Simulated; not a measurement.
# K2MnCl6, a composed functional: a self-consistent calculation at fixed positions

Program: an electronic-structure code (development build), plane waves with its own PAW datasets. The cell is a known structure type with other elements put in, at an estimated volume. It was generated, and needn't be a real material.

## Input

Lengths are in Å, energies in eV and positions fractional. Keys for the starting density, mixing and convergence are left out.

```yaml
crystal:
  lattice:
    - [0.0, 4.89691694, 4.89691694]
    - [4.89691694, 0.0, 4.89691694]
    - [4.89691694, 4.89691694, 0.0]
  atoms:
    - { symbol: K, position: [0.25, 0.25, 0.25] }
    - { symbol: K, position: [0.75, 0.75, 0.75] }
    - { symbol: Mn, position: [0.0, 0.0, 0.0] }
    - { symbol: Cl, position: [0.755, 0.245, 0.245] }
    - { symbol: Cl, position: [0.245, 0.755, 0.245] }
    - { symbol: Cl, position: [0.245, 0.755, 0.755] }
    - { symbol: Cl, position: [0.755, 0.245, 0.755] }
    - { symbol: Cl, position: [0.245, 0.245, 0.755] }
    - { symbol: Cl, position: [0.755, 0.755, 0.245] }
kpoints:
  mp_grid: { grid: [3, 3, 3], shift: [0.0, 0.0, 0.0] }
magnetization:
  spin_polarized: false
scf:
  occupations: { method: gaussian, width: 0.0153 }
  lower_state_search: "off"
hamiltonian:
  pseudopotentials: { kind: paw }
  xc:
    exchange: { pbe: { weight: 1.0, kappa: 0.681, mu: 0.2531 } }
    correlation: { pbe: { weight: 1.0, beta: 0.0847 } }
basis:
  ecutwfc: 420
```

## Result

- Free energy: -13497.6320 eV per cell, -1499.7369 eV per atom (its zero depends on the PAW datasets)
- Energy extrapolated to zero smearing: -13497.6299 eV per cell
- Valence electrons: 75
- k-points at the start of the run: 4
- Spin: not polarised

Electrons near each atom are the smooth valence density's integral over a sphere (radii in Å: K 1.40, Mn 1.40, Cl 1.28). The spheres may overlap, only waves up to 11 Å⁻¹ are summed, and the values aren't ionic charges.

| Atom | Electrons |
|---|---|
| K 1 | 7.79 |
| K 2 | 7.79 |
| Mn 3 | 14.27 |
| Cl 4 | 6.15 |
| Cl 5 | 6.15 |
| Cl 6 | 6.15 |
| Cl 7 | 6.15 |
| Cl 8 | 6.15 |
| Cl 9 | 6.15 |

Long-wave Fourier components of the smooth valence density, as its integral over the cell times exp(-iG·r), in electrons:

| h k l | d, Å | Re | Im |
|---|---|---|---|
| 0 0 1 | 5.654 | 14.2 | 0.00 |
| 0 1 0 | 5.654 | 14.2 | 0.00 |
| 1 0 0 | 5.654 | 14.2 | 0.00 |
| 1 1 1 | 5.654 | 14.2 | 0.00 |
| 0 1 1 | 4.897 | 9.76 | 0.00 |
| 1 0 1 | 4.897 | 9.76 | 0.00 |
| 1 1 0 | 4.897 | 9.76 | 0.00 |
| 0 1 -1 | 3.463 | 13.9 | 0.00 |
| 1 0 -1 | 3.463 | 13.9 | 0.00 |
| 1 1 2 | 3.463 | 13.9 | 0.00 |
| 1 2 1 | 3.463 | 13.9 | 0.00 |
| 1 -1 0 | 3.463 | 13.9 | 0.00 |
| 2 1 1 | 3.463 | 13.9 | 0.00 |
| 0 1 2 | 2.953 | 9.92 | 0.00 |

This state isn't known to be the ground state.
